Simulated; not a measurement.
# CdF2, a composed functional: a self-consistent calculation at fixed positions

Program: an electronic-structure code (development build), plane waves with its own PAW datasets. The cell is a known structure type with other elements put in, at an estimated volume. It was generated, and needn't be a real material.

## Input

Lengths are in Å, energies in eV and positions fractional. Keys for the starting density, mixing and convergence are left out.

```yaml
crystal:
  lattice:
    - [0.0, 2.74382, 2.74382]
    - [2.74382, 0.0, 2.74382]
    - [2.74382, 2.74382, 0.0]
  atoms:
    - { symbol: Cd, position: [0.0, 0.0, 0.0] }
    - { symbol: F, position: [0.25, 0.25, 0.25] }
    - { symbol: F, position: [0.75, 0.75, 0.75] }
kpoints:
  mp_grid: { grid: [6, 6, 6], shift: [0.0, 0.0, 0.0] }
magnetization:
  spin_polarized: false
scf:
  occupations: { method: fermi_dirac, width: 0.0292 }
  lower_state_search: "off"
hamiltonian:
  pseudopotentials: { kind: paw }
  xc: { exchange: r2scan, correlation: pbe }
basis:
  ecutwfc: 500
```

## Result

- Free energy: -9889.1041 eV per cell, -3296.3680 eV per atom (its zero depends on the PAW datasets)
- Energy extrapolated to zero smearing: -9889.1041 eV per cell
- Valence electrons: 34
- k-points at the start of the run: 16
- Spin: not polarised

Electrons near each atom are the smooth valence density's integral over a sphere (radii in Å: Cd 1.40, F 0.96). The spheres may overlap, only waves up to 11 Å⁻¹ are summed, and the values aren't ionic charges.

| Atom | Electrons |
|---|---|
| Cd 1 | 18.41 |
| F 2 | 6.73 |
| F 3 | 6.73 |

Long-wave Fourier components of the smooth valence density, as its integral over the cell times exp(-iG·r), in electrons:

| h k l | d, Å | Re | Im |
|---|---|---|---|
| 1 1 1 | 3.168 | 13.9 | 0.00 |
| 0 1 0 | 3.168 | 13.9 | 0.00 |
| 1 0 0 | 3.168 | 13.9 | 0.00 |
| 0 0 1 | 3.168 | 13.9 | 0.00 |
| 0 1 1 | 2.744 | 2.14 | 0.00 |
| 1 0 1 | 2.744 | 2.14 | 0.00 |
| 1 1 0 | 2.744 | 2.14 | 0.00 |
| 1 2 1 | 1.940 | 16.8 | 0.00 |
| 2 1 1 | 1.940 | 16.8 | 0.00 |
| 0 1 -1 | 1.940 | 16.8 | 0.00 |
| 1 0 -1 | 1.940 | 16.8 | 0.00 |
| 1 1 2 | 1.940 | 16.8 | 0.00 |
| 1 -1 0 | 1.940 | 16.8 | 0.00 |
| 2 2 1 | 1.655 | 7.16 | 0.00 |

This state isn't known to be the ground state.
